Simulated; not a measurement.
# Zr2Au, r2SCAN: a self-consistent calculation at fixed positions

Program: an electronic-structure code (development build), plane waves with its own PAW datasets. The cell is a known structure type with other elements put in, then strained and with its atoms displaced. It was generated, and needn't be a real material.

## Input

Lengths are in Å, energies in eV and positions fractional. Keys for the starting density, mixing and convergence are left out.

```yaml
crystal:
  lattice:
    - [-0.039028, 3.161788, 0.095505]
    - [3.221644, -0.039028, 0.067377]
    - [1.470295, 1.38985, -5.754284]
  atoms:
    - { symbol: Zr, position: [0.33832, 0.337967, 0.339368] }
    - { symbol: Zr, position: [0.58644, 0.630381, 0.677938] }
    - { symbol: Au, position: [0.947348, 0.105693, 0.981281] }
kpoints:
  mp_grid: { grid: [6, 6, 3], shift: [0.5, 0.5, 0.5] }
magnetization:
  spin_polarized: false
scf:
  occupations: { method: fermi_dirac }
  lower_state_search: "off"
hamiltonian:
  pseudopotentials: { kind: paw }
  xc: r2scan
basis:
  ecutwfc: 500
```

## Result

- Free energy: -21554.0604 eV per cell, -7184.6868 eV per atom (its zero depends on the PAW datasets)
- Energy extrapolated to zero smearing: -21554.0235 eV per cell
- Valence electrons: 43
- k-points at the start of the run: 54
- Spin: not polarised

Electrons near each atom are the smooth valence density's integral over a sphere (radii in Å: Zr 1.40, Au 1.40). The spheres may overlap, only waves up to 11 Å⁻¹ are summed, and the values aren't ionic charges.

| Atom | Electrons |
|---|---|
| Zr 1 | 10.15 |
| Zr 2 | 10.25 |
| Au 3 | 18.07 |

Long-wave Fourier components of the smooth valence density, as its integral over the cell times exp(-iG·r), in electrons:

| h k l | d, Å | Re | Im |
|---|---|---|---|
| 0 0 1 | 5.824 | 6.96 | 2.47 |
| 0 1 0 | 3.137 | 2.10 | -8.31 |
| 1 0 0 | 3.094 | 2.97 | 1.92 |
| 0 1 1 | 3.069 | 5.40 | -6.50 |
| 1 0 1 | 3.002 | 7.50 | 4.51 |
| 0 0 2 | 2.912 | 5.23 | 3.34 |
| 0 1 -1 | 2.532 | 16.1 | -5.52 |
| 1 0 -1 | 2.525 | 18.2 | 4.66 |
| 0 1 2 | 2.428 | 17.2 | -3.98 |
| 1 0 2 | 2.380 | 15.9 | 5.94 |
| 1 -1 0 | 2.284 | 12.5 | 8.31 |
| 1 1 1 | 2.225 | 15.0 | 0.21 |
| 1 -1 -1 | 2.136 | 2.51 | 5.53 |
| 1 1 0 | 2.130 | 6.50 | -2.84 |

This state isn't known to be the ground state.
